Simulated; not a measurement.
# CNi, B3LYP: a self-consistent calculation at fixed positions

Program: an electronic-structure code (development build), plane waves with its own PAW datasets. The cell is a known structure type with other elements put in, at an estimated volume. It was generated, and needn't be a real material.

## Input

Lengths are in Å, energies in eV and positions fractional. Keys for the starting density, mixing and convergence are left out.

```yaml
crystal:
  lattice:
    - [0.0, 2.150947, 2.150947]
    - [2.150947, 0.0, 2.150947]
    - [2.150947, 2.150947, 0.0]
  atoms:
    - { symbol: C, position: [0.0, 0.0, 0.0], spin: 0.0 }
    - { symbol: Ni, position: [0.5, 0.5, 0.5], spin: 2.0 }
kpoints:
  mp_grid: { grid: [7, 7, 7], shift: [0, 0, 0] }
magnetization:
  spin_polarized: true
scf:
  occupations: { method: fermi_dirac }
hamiltonian:
  pseudopotentials: { kind: paw }
  xc: b3lyp
basis:
  ecutwfc: 420
```

## Result

- Free energy: -6094.9283 eV per cell, -3047.4642 eV per atom (its zero depends on the PAW datasets)
- Energy extrapolated to zero smearing: -6094.9241 eV per cell
- Valence electrons: 22
- k-points at the start of the run: 20
- Spin: collinear
- Total spin moment of the cell: about 0.2 μB

Electrons near each atom are the smooth valence density's integral over a sphere (radii in Å: C 1.06, Ni 1.38). The spheres may overlap, only waves up to 11 Å⁻¹ are summed, and the values aren't ionic charges. The spin moments are the program's own, from other spheres that don't overlap.

| Atom | Electrons | Spin moment, μB |
|---|---|---|
| C 1 | 3.47 | -0.34 |
| Ni 2 | 17.88 | 0.60 |

Long-wave Fourier components of the smooth valence density, as its integral over the cell times exp(-iG·r), in electrons:

| h k l | d, Å | Re | Im |
|---|---|---|---|
| 0 0 1 | 2.484 | -10.5 | 0.00 |
| 0 1 0 | 2.484 | -10.5 | 0.00 |
| 1 0 0 | 2.484 | -10.5 | 0.00 |
| 1 1 1 | 2.484 | -10.5 | 0.00 |
| 0 1 1 | 2.151 | 12.4 | 0.00 |
| 1 0 1 | 2.151 | 12.4 | 0.00 |
| 1 1 0 | 2.151 | 12.4 | 0.00 |
| 0 1 -1 | 1.521 | 8.42 | 0.00 |
| 1 0 -1 | 1.521 | 8.42 | 0.00 |
| 1 1 2 | 1.521 | 8.42 | 0.00 |
| 1 2 1 | 1.521 | 8.42 | 0.00 |
| 1 -1 0 | 1.521 | 8.42 | 0.00 |
| 2 1 1 | 1.521 | 8.42 | 0.00 |
| 1 1 -1 | 1.297 | -6.21 | 0.00 |

This state isn't known to be the ground state.
